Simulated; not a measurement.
# FeNiO2, a composed functional: a self-consistent calculation at fixed positions

Program: an electronic-structure code (development build), plane waves with its own PAW datasets. The cell is a known structure type with other elements put in, at an estimated volume. It was generated, and needn't be a real material.

## Input

Lengths are in Å, energies in eV and positions fractional. Keys for the starting density, mixing and convergence are left out.

```yaml
crystal:
  lattice:
    - [0.74545573, -2.83846861, 0.0]
    - [0.0, 1.51711909, -2.51216787]
    - [5.03131456, 2.83846861, 0.0]
  atoms:
    - { symbol: Fe, position: [0.0, 0.0, 0.0], spin: 4.0 }
    - { symbol: Ni, position: [0.5, 0.5, 0.5], spin: 2.0 }
    - { symbol: O, position: [0.11111, 0.88889, 0.33333] }
    - { symbol: O, position: [0.88889, 0.11111, 0.66667] }
kpoints:
  mp_grid: { grid: [7, 7, 3], shift: [0, 0, 0] }
magnetization:
  spin_polarized: true
scf:
  occupations: { method: fermi_dirac }
hamiltonian:
  pseudopotentials: { kind: paw }
  xc:
    exchange: pbe
    correlation: pbe
    exx: { coeff: 0.252, omega: 0.165 }
basis:
  ecutwfc: 420
```

## Result

- Free energy: -11450.5392 eV per cell, -2862.6348 eV per atom (its zero depends on the PAW datasets)
- Energy extrapolated to zero smearing: -11450.5265 eV per cell
- Valence electrons: 46
- k-points at the start of the run: 44
- Spin: collinear
- Total spin moment of the cell: about 2.0 μB

Electrons near each atom are the smooth valence density's integral over a sphere (radii in Å: Fe 1.40, Ni 1.38, O 0.95). The spheres may overlap, only waves up to 11 Å⁻¹ are summed, and the values aren't ionic charges. The spin moments are the program's own, from other spheres that don't overlap.

| Atom | Electrons | Spin moment, μB |
|---|---|---|
| Fe 1 | 15.89 | 3.03 |
| Ni 2 | 18.61 | -1.43 |
| O 3 | 5.82 | 0.02 |
| O 4 | 5.82 | 0.02 |

Long-wave Fourier components of the smooth valence density, as its integral over the cell times exp(-iG·r), in electrons:

| h k l | d, Å | Re | Im |
|---|---|---|---|
| 0 0 1 | 5.523 | -7.69 | 0.00 |
| 0 0 2 | 2.761 | 19.4 | 0.00 |
| 1 0 0 | 2.512 | 3.86 | 0.00 |
| 0 1 0 | 2.512 | 3.86 | 0.00 |
| 1 -1 -1 | 2.512 | 3.82 | 0.00 |
| 1 0 -1 | 2.430 | 23.3 | 0.00 |
| 1 -1 0 | 2.430 | 23.2 | 0.00 |
| 0 1 1 | 2.430 | 23.3 | 0.00 |
| 0 1 -1 | 2.166 | 13.9 | 0.00 |
| 1 0 1 | 2.166 | 13.9 | 0.00 |
| 1 -1 -2 | 2.166 | 13.9 | 0.00 |
| 0 1 2 | 2.017 | -7.81 | 0.00 |
| 1 0 -2 | 2.017 | -7.81 | 0.00 |
| 1 -1 1 | 2.017 | -7.81 | 0.00 |

This state isn't known to be the ground state.
